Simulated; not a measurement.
# Zr6In2, PBE: a self-consistent calculation at fixed positions

Program: an electronic-structure code (development build), plane waves with its own PAW datasets. The cell is strained, with displaced atoms. It was generated, and needn't be a real material.

## Input

Lengths are in Å, energies in eV and positions fractional. Keys for the starting density, mixing and convergence are left out.

```yaml
crystal:
  lattice:
    - [8.920297, -0.006158, -0.004309]
    - [-0.003079, 4.460884, -0.002589]
    - [-0.002155, -0.002589, 4.463188]
  atoms:
    - { symbol: Zr, position: [0.982749, 0.52189, 0.477313] }
    - { symbol: Zr, position: [0.513911, 0.492535, 0.487562] }
    - { symbol: Zr, position: [0.274591, 0.984627, 0.525836] }
    - { symbol: Zr, position: [0.756453, 0.935075, 0.496489] }
    - { symbol: Zr, position: [0.264879, 0.503402, 0.016398] }
    - { symbol: Zr, position: [0.753915, 0.527743, 0.962768] }
    - { symbol: In, position: [0.997971, 0.965824, 0.953966] }
    - { symbol: In, position: [0.504107, 0.960842, 0.035807] }
kpoints:
  mp_grid: { grid: [2, 4, 4], shift: [0.0, 0.0, 0.5] }
magnetization:
  spin_polarized: false
scf:
  occupations: { method: fermi_dirac, width: 0.0113 }
  lower_state_search: "off"
hamiltonian:
  pseudopotentials: { kind: paw }
  xc: pbe
basis:
  ecutwfc: 420
```

## Result

- Free energy: -36299.1399 eV per cell, -4537.3925 eV per atom (its zero depends on the PAW datasets)
- Energy extrapolated to zero smearing: -36299.1381 eV per cell
- Valence electrons: 98
- k-points at the start of the run: 16
- Spin: not polarised

Electrons near each atom are the smooth valence density's integral over a sphere (radii in Å: Zr 1.40, In 1.40). The spheres may overlap, only waves up to 11 Å⁻¹ are summed, and the values aren't ionic charges.

| Atom | Electrons |
|---|---|
| Zr 1 | 10.13 |
| Zr 2 | 10.17 |
| Zr 3 | 10.06 |
| Zr 4 | 10.27 |
| Zr 5 | 10.05 |
| Zr 6 | 10.23 |
| In 7 | 11.68 |
| In 8 | 11.74 |

Long-wave Fourier components of the smooth valence density, as its integral over the cell times exp(-iG·r), in electrons:

| h k l | d, Å | Re | Im |
|---|---|---|---|
| 1 0 0 | 8.920 | -2.03 | 2.79 |
| 0 0 1 | 4.463 | 2.12 | 1.04 |
| 0 1 0 | 4.461 | 1.82 | 11.3 |
| 2 0 0 | 4.460 | 3.10 | 5.45 |
| 1 0 -1 | 3.993 | 1.27 | -5.72 |
| 1 -1 0 | 3.992 | 3.57 | -2.80 |
| 1 0 1 | 3.990 | -0.73 | 2.69 |
| 1 1 0 | 3.988 | -3.96 | -0.42 |
| 0 1 -1 | 3.157 | 3.51 | -0.94 |
| 2 0 -1 | 3.156 | 3.42 | 1.09 |
| 2 -1 0 | 3.156 | 4.59 | 0.57 |
| 2 0 1 | 3.153 | 2.83 | -3.92 |
| 0 1 1 | 3.153 | 3.04 | 2.95 |
| 2 1 0 | 3.152 | 3.28 | 0.23 |

This state isn't known to be the ground state.
